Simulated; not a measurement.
# O6Sr2CuTe, PBE: a self-consistent calculation at fixed positions

Program: an electronic-structure code (development build), plane waves with its own PAW datasets. The cell is strained, with displaced atoms. It was generated, and needn't be a real material.

## Input

Lengths are in Å, energies in eV and positions fractional. Keys for the starting density, mixing and convergence are left out.

```yaml
crystal:
  lattice:
    - [-0.076942, 5.493589, 0.00354]
    - [5.61902, -0.076942, -0.029377]
    - [2.793938, 2.705564, -4.274895]
  atoms:
    - { symbol: O, position: [0.203176, 0.302715, 0.008855] }
    - { symbol: O, position: [0.267483, 0.770095, 0.022316] }
    - { symbol: O, position: [0.797707, 0.699262, 0.991139] }
    - { symbol: O, position: [0.751277, 0.230466, 0.958303] }
    - { symbol: O, position: [0.293803, 0.279145, 0.4005] }
    - { symbol: O, position: [0.74357, 0.709457, 0.582442] }
    - { symbol: Sr, position: [0.743856, 0.262435, 0.505609] }
    - { symbol: Sr, position: [0.231328, 0.7399, 0.491472] }
    - { symbol: Cu, position: [0.992233, 0.998669, 0.009094], spin: 1.0 }
    - { symbol: Te, position: [0.509267, 0.511449, 0.992912] }
kpoints:
  mp_grid: { grid: [4, 4, 4], shift: [0.5, 0.0, 0.0] }
magnetization:
  spin_polarized: true
scf:
  occupations: { method: cold, width: 0.0215 }
hamiltonian:
  pseudopotentials: { kind: paw }
  xc: pbe
basis:
  ecutwfc: 420
```

## Result

- Free energy: -24099.3621 eV per cell, -2409.9362 eV per atom (its zero depends on the PAW datasets)
- Energy extrapolated to zero smearing: -24099.3621 eV per cell
- Valence electrons: 91
- k-points at the start of the run: 32
- Spin: collinear
- Total spin moment of the cell: about 1.0 μB

Electrons near each atom are the smooth valence density's integral over a sphere (radii in Å: O 0.95, Sr 1.40, Cu 1.40, Te 1.40). The spheres may overlap, only waves up to 11 Å⁻¹ are summed, and the values aren't ionic charges. The spin moments are the program's own, from other spheres that don't overlap.

| Atom | Electrons | Spin moment, μB |
|---|---|---|
| O 1 | 5.71 | 0.08 |
| O 2 | 5.71 | 0.06 |
| O 3 | 5.78 | 0.07 |
| O 4 | 5.69 | 0.10 |
| O 5 | 5.86 | 0.02 |
| O 6 | 5.86 | 0.03 |
| Sr 7 | 8.02 | 0.00 |
| Sr 8 | 8.04 | 0.00 |
| Cu 9 | 18.75 | 0.59 |
| Te 10 | 15.90 | 0.01 |

Long-wave Fourier components of the smooth valence density, as its integral over the cell times exp(-iG·r), in electrons:

| h k l | d, Å | Re | Im |
|---|---|---|---|
| 0 1 1 | 4.713 | 1.80 | -0.60 |
| 0 1 0 | 4.668 | -0.88 | 0.90 |
| 1 0 0 | 4.619 | 6.08 | 1.76 |
| 1 0 1 | 4.614 | -1.05 | 0.22 |
| 0 0 1 | 4.262 | 27.0 | -0.38 |
| 1 -1 0 | 3.982 | 23.2 | -1.21 |
| 1 1 1 | 3.874 | 24.3 | -2.07 |
| 1 -1 -1 | 2.922 | 22.8 | 4.46 |
| 1 -1 1 | 2.898 | 23.4 | 1.83 |
| 1 1 2 | 2.876 | 23.8 | -0.03 |
| 1 1 0 | 2.857 | 23.0 | 0.51 |
| 0 2 1 | 2.809 | 25.3 | -0.79 |
| 2 0 1 | 2.746 | 23.2 | 0.33 |
| 0 1 2 | 2.546 | 11.2 | -0.10 |

This state isn't known to be the ground state.
